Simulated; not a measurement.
# Ca2Ni2Ge2H2, PBE: a self-consistent calculation at fixed positions

Program: an electronic-structure code (development build), plane waves with its own PAW datasets. The cell is disordered. It was generated, and needn't be a real material.

## Input

Lengths are in Å, energies in eV and positions fractional. Keys for the starting density, mixing and convergence are left out.

```yaml
crystal:
  lattice:
    - [5.492794, -1.074383, -0.23656]
    - [-0.143361, 5.201579, -0.213892]
    - [-0.060038, 0.049473, 4.818856]
  atoms:
    - { symbol: Ca, position: [0.846546, 0.149512, 0.241829] }
    - { symbol: Ca, position: [0.066551, 0.558126, 0.769028] }
    - { symbol: Ni, position: [0.473191, 0.284062, 0.826457] }
    - { symbol: Ni, position: [0.670789, 0.846506, 0.721194] }
    - { symbol: Ge, position: [0.232761, 0.856184, 0.289529] }
    - { symbol: Ge, position: [0.523754, 0.512176, 0.312778] }
    - { symbol: H, position: [0.117637, 0.12899, 0.874605] }
    - { symbol: H, position: [0.393564, 0.906349, 0.937392] }
kpoints:
  mp_grid: { grid: [4, 4, 4], shift: [0.5, 0.0, 0.5] }
magnetization:
  spin_polarized: false
scf:
  occupations: { method: fermi_dirac }
  lower_state_search: "off"
hamiltonian:
  pseudopotentials: { kind: paw }
  xc: pbe
basis:
  ecutwfc: 420
```

## Result

- Free energy: -23934.0883 eV per cell, -2991.7610 eV per atom (its zero depends on the PAW datasets)
- Energy extrapolated to zero smearing: -23934.0172 eV per cell
- Valence electrons: 86
- k-points at the start of the run: 32
- Spin: not polarised

Electrons near each atom are the smooth valence density's integral over a sphere (radii in Å: Ca 1.40, Ni 1.38, Ge 1.40, H 0.66). The spheres may overlap, only waves up to 11 Å⁻¹ are summed, and the values aren't ionic charges.

| Atom | Electrons |
|---|---|
| Ca 1 | 8.49 |
| Ca 2 | 8.47 |
| Ni 3 | 17.30 |
| Ni 4 | 17.30 |
| Ge 5 | 12.77 |
| Ge 6 | 12.78 |
| H 7 | 0.57 |
| H 8 | 0.59 |

Long-wave Fourier components of the smooth valence density, as its integral over the cell times exp(-iG·r), in electrons:

| h k l | d, Å | Re | Im |
|---|---|---|---|
| 1 0 0 | 5.457 | -23.0 | 3.53 |
| 0 1 0 | 5.079 | -0.08 | 4.21 |
| 0 0 1 | 4.807 | -0.24 | 8.46 |
| 1 -1 0 | 4.205 | 6.71 | -2.28 |
| 1 0 -1 | 3.729 | 10.1 | 6.55 |
| 0 1 -1 | 3.570 | -2.66 | -11.0 |
| 1 0 1 | 3.497 | -11.7 | -11.1 |
| 0 1 1 | 3.417 | 2.36 | -11.1 |
| 1 1 0 | 3.368 | 6.83 | 11.3 |
| 1 -1 -1 | 3.187 | 1.37 | -10.8 |
| 1 -1 1 | 3.144 | -4.80 | -1.00 |
| 1 1 -1 | 2.853 | 19.7 | 45.1 |
| 2 0 0 | 2.729 | 6.71 | -10.4 |
| 1 1 1 | 2.673 | -24.8 | -29.1 |

This state isn't known to be the ground state.
